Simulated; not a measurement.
# Na4O8Ga4, a composed functional: a self-consistent calculation at fixed positions

Program: an electronic-structure code (development build), plane waves with its own PAW datasets. The cell is disordered. It was generated, and needn't be a real material.

## Input

Lengths are in Å, energies in eV and positions fractional. Keys for the starting density, mixing and convergence are left out.

```yaml
crystal:
  lattice:
    - [4.974634, -0.309744, 0.688914]
    - [-1.296354, 6.779287, 0.627536]
    - [-0.834717, -0.551791, 6.619068]
  atoms:
    - { symbol: Na, position: [0.392484, 0.792207, 0.000831] }
    - { symbol: Na, position: [0.215866, 0.450384, 0.496058] }
    - { symbol: Na, position: [0.305952, 0.206131, 0.126596] }
    - { symbol: Na, position: [0.978832, 0.989475, 0.644051] }
    - { symbol: O, position: [0.376105, 0.997255, 0.418732] }
    - { symbol: O, position: [0.061279, 0.66195, 0.74101] }
    - { symbol: O, position: [0.803506, 0.52731, 0.34849] }
    - { symbol: O, position: [0.869958, 0.766607, 0.94453] }
    - { symbol: O, position: [0.186789, 0.465224, 0.864304] }
    - { symbol: O, position: [0.431149, 0.100718, 0.795357] }
    - { symbol: O, position: [0.912453, 0.532614, 0.051809] }
    - { symbol: O, position: [0.525966, 0.754174, 0.351078] }
    - { symbol: Ga, position: [0.818696, 0.233964, 0.932486] }
    - { symbol: Ga, position: [0.622811, 0.516462, 0.791822] }
    - { symbol: Ga, position: [0.954476, 0.838239, 0.254596] }
    - { symbol: Ga, position: [0.653276, 0.257977, 0.533817] }
kpoints:
  mp_grid: { grid: [4, 3, 3], shift: [0.5, 0.5, 0.5] }
magnetization:
  spin_polarized: false
scf:
  occupations: { method: cold, width: 0.0277 }
  lower_state_search: "off"
hamiltonian:
  pseudopotentials: { kind: paw }
  xc: { exchange: r2scan, correlation: pbe }
basis:
  ecutwfc: 500
```

## Result

- Free energy: -25642.5458 eV per cell, -1602.6591 eV per atom (its zero depends on the PAW datasets)
- Energy extrapolated to zero smearing: -25642.5454 eV per cell
- Valence electrons: 136
- k-points at the start of the run: 18
- Spin: not polarised

Electrons near each atom are the smooth valence density's integral over a sphere (radii in Å: Na 1.40, O 0.95, Ga 1.40). The spheres may overlap, only waves up to 11 Å⁻¹ are summed, and the values aren't ionic charges.

| Atom | Electrons |
|---|---|
| Na 1 | 8.35 |
| Na 2 | 8.34 |
| Na 3 | 8.32 |
| Na 4 | 8.32 |
| O 5 | 5.42 |
| O 6 | 5.44 |
| O 7 | 5.46 |
| O 8 | 5.50 |
| O 9 | 5.49 |
| O 10 | 5.56 |
| O 11 | 5.44 |
| O 12 | 5.38 |
| Ga 13 | 11.97 |
| Ga 14 | 11.99 |
| Ga 15 | 11.75 |
| Ga 16 | 11.95 |

Long-wave Fourier components of the smooth valence density, as the integral over the cell of the density times exp(-iG·r), in electrons:

| h k l | d, Å | Re | Im |
|---|---|---|---|
| 0 1 0 | 6.736 | -8.63 | -0.40 |
| 0 0 1 | 6.689 | 6.58 | 10.9 |
| 1 0 0 | 4.892 | 4.47 | 10.7 |
| 0 1 1 | 4.837 | 9.04 | -4.96 |
| 0 1 -1 | 4.660 | -15.6 | 15.3 |
| 1 -1 0 | 4.487 | -4.67 | -19.8 |
| 1 0 1 | 3.997 | 0.71 | -1.59 |
| 1 0 -1 | 3.902 | 11.4 | 4.32 |
| 1 -1 -1 | 3.729 | 0.28 | 8.40 |
| 1 -1 1 | 3.724 | -5.27 | -4.05 |
| 1 1 0 | 3.581 | 3.02 | 4.34 |
| 0 2 0 | 3.368 | -5.13 | 1.56 |
| 0 0 2 | 3.344 | 6.85 | 14.9 |
| 1 1 1 | 3.208 | -9.23 | 6.07 |

This state isn't known to be the ground state.
